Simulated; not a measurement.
# Ir4, LDA: a self-consistent calculation at fixed positions

Program: an electronic-structure code (development build), plane waves with its own PAW datasets. The cell is a known structure type with other elements put in, at an estimated volume. It was generated, and needn't be a real material.

## Input

Lengths are in Å, energies in eV and positions fractional. Keys for the starting density, mixing and convergence are left out.

```yaml
crystal:
  lattice:
    - [2.09650229, 3.55102944, 0.0]
    - [2.09650229, -3.55102944, 0.0]
    - [0.0, 0.0, -4.193932]
  atoms:
    - { symbol: Ir, position: [0.1549, 0.8451, 0.919] }
    - { symbol: Ir, position: [0.3451, 0.6549, 0.419] }
    - { symbol: Ir, position: [0.8451, 0.1549, 0.081] }
    - { symbol: Ir, position: [0.6549, 0.3451, 0.581] }
kpoints:
  mp_grid: { grid: [5, 5, 4], shift: [0.5, 0.5, 0.0] }
magnetization:
  spin_polarized: false
scf:
  occupations: { method: fermi_dirac, width: 0.1371 }
  lower_state_search: "off"
hamiltonian:
  pseudopotentials: { kind: paw }
  xc: lda
basis:
  ecutwfc: 420
```

## Result

- Free energy: -46650.4212 eV per cell, -11662.6053 eV per atom (its zero depends on the PAW datasets)
- Energy extrapolated to zero smearing: -46650.3259 eV per cell
- Valence electrons: 68
- k-points at the start of the run: 27
- Spin: not polarised

Electrons near each atom are the smooth valence density's integral over a sphere (radii in Å: Ir 1.40). The spheres may overlap, only waves up to 11 Å⁻¹ are summed, and the values aren't ionic charges.

| Atom | Electrons |
|---|---|
| Ir 1 | 16.56 |
| Ir 2 | 16.56 |
| Ir 3 | 16.56 |
| Ir 4 | 16.56 |

Long-wave Fourier components of the smooth valence density, as its integral over the cell times exp(-iG·r), in electrons:

| h k l | d, Å | Re | Im |
|---|---|---|---|
| 1 -1 0 | 3.551 | -16.7 | 0.00 |
| 0 1 1 | 2.736 | 17.6 | 0.00 |
| 0 1 -1 | 2.736 | 17.6 | 0.00 |
| 1 0 1 | 2.736 | 17.6 | 0.00 |
| 1 0 -1 | 2.736 | 17.6 | 0.00 |
| 1 -1 1 | 2.710 | 16.1 | 0.00 |
| 1 -1 -1 | 2.710 | -16.1 | 0.00 |
| 0 0 2 | 2.097 | 12.9 | 0.00 |
| 1 1 0 | 2.096 | 24.7 | 0.00 |
| 1 -2 1 | 1.850 | -16.5 | 0.00 |
| 1 -2 -1 | 1.850 | -16.5 | 0.00 |
| 2 -1 1 | 1.850 | -16.5 | 0.00 |
| 2 -1 -1 | 1.850 | -16.5 | 0.00 |
| 0 1 2 | 1.813 | -13.0 | 0.00 |

This state isn't known to be the ground state.
